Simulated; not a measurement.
# Tb2Ru6B4, r2SCAN +U: a self-consistent calculation at fixed positions

Program: an electronic-structure code (development build), plane waves with its own PAW datasets. The cell matches entry 1510821 of the Crystallography Open Database, at 1.024 times its volume per atom.

## Input

Lengths are in Å, energies in eV and positions fractional. Keys for the starting density, mixing and convergence are left out.

```yaml
crystal:
  lattice:
    - [5.53829403, 0.0, 0.0]
    - [-5.53829403, 9.59260746, 0.0]
    - [0.0, 0.0, 3.0337152]
  atoms:
    - { symbol: Tb, position: [0.0, 0.0, 0.0], spin: 6.0 }
    - { symbol: Tb, position: [0.0, 0.5, 0.0], spin: 6.0 }
    - { symbol: Ru, position: [0.5, 0.0, 0.5], spin: 2.0 }
    - { symbol: Ru, position: [0.5, 0.5, 0.5], spin: 2.0 }
    - { symbol: Ru, position: [0.5, 0.25, 0.5], spin: 2.0 }
    - { symbol: Ru, position: [0.5, 0.75, 0.5], spin: 2.0 }
    - { symbol: Ru, position: [0.0, 0.25, 0.5], spin: 2.0 }
    - { symbol: Ru, position: [0.0, 0.75, 0.5], spin: 2.0 }
    - { symbol: B, position: [0.3333, 0.33335, 0.0] }
    - { symbol: B, position: [0.3333, 0.83335, 0.0] }
    - { symbol: B, position: [0.6666, 0.16665, 0.0] }
    - { symbol: B, position: [0.6666, 0.66665, 0.0] }
kpoints:
  mp_grid: { grid: [4, 2, 6], shift: [0.0, 0.5, 0.0] }
magnetization:
  spin_polarized: true
scf:
  occupations: { method: gaussian, width: 0.2069 }
hamiltonian:
  pseudopotentials: { kind: paw }
  xc: r2scan
  hubbard:
    projectors: all-electron-ortho-atomic
    sites:
      - { species: Ru, l: d, u_eff: 3.98 }
      - { species: Tb, l: f, u_eff: 4.25 }
basis:
  ecutwfc: 500
```

## Result

- Free energy: -55867.8165 eV per cell, -4655.6514 eV per atom (its zero depends on the PAW datasets)
- Energy extrapolated to zero smearing: -55867.7768 eV per cell
- Valence electrons: 146
- k-points at the start of the run: 24 (the crystal's symmetry wasn't imposed)
- Spin: collinear
- Total spin moment of the cell: about 10.1 μB

Electrons near each atom are the smooth valence density's integral over a sphere (radii in Å: Tb 1.40, Ru 1.40, B 1.15). The spheres may overlap, only waves up to 11 Å⁻¹ are summed, and the values aren't ionic charges. The spin moments are the program's own, from other spheres that don't overlap.

| Atom | Electrons | Spin moment, μB |
|---|---|---|
| Tb 1 | 16.72 | 6.26 |
| Tb 2 | 16.72 | 6.26 |
| Ru 3 | 15.55 | -0.48 |
| Ru 4 | 15.55 | -0.48 |
| Ru 5 | 15.55 | -0.48 |
| Ru 6 | 15.55 | -0.48 |
| Ru 7 | 15.55 | -0.48 |
| Ru 8 | 15.55 | -0.48 |
| B 9 | 3.06 | 0.06 |
| B 10 | 3.06 | 0.06 |
| B 11 | 3.06 | 0.06 |
| B 12 | 3.06 | 0.06 |

Long-wave Fourier components of the smooth valence density, as its integral over the cell times exp(-iG·r), in electrons:

| h k l | d, Å | Re | Im |
|---|---|---|---|
| 0 2 0 | 4.796 | -0.30 | 0.00 |
| 1 0 0 | 4.796 | -0.29 | 0.00 |
| 1 -2 0 | 4.796 | -0.29 | 0.00 |
| 0 0 1 | 3.034 | -30.1 | 0.00 |
| 1 2 0 | 2.769 | 7.79 | 0.00 |
| 1 -4 0 | 2.769 | 7.79 | 0.00 |
| 2 -2 0 | 2.769 | 7.81 | 0.00 |
| 0 2 1 | 2.564 | 34.4 | 0.00 |
| 0 2 -1 | 2.564 | 34.4 | 0.00 |
| 1 0 1 | 2.564 | 34.4 | 0.00 |
| 1 0 -1 | 2.564 | 34.4 | 0.00 |
| 1 -2 1 | 2.564 | 34.4 | 0.00 |
| 1 -2 -1 | 2.564 | 34.4 | 0.00 |
| 0 4 0 | 2.398 | 62.4 | 0.00 |

A later search on this cell and these settings reached a lower state, so the state above isn't the ground state. An open f shell has many self-consistent states, and a run often ends in a higher one.
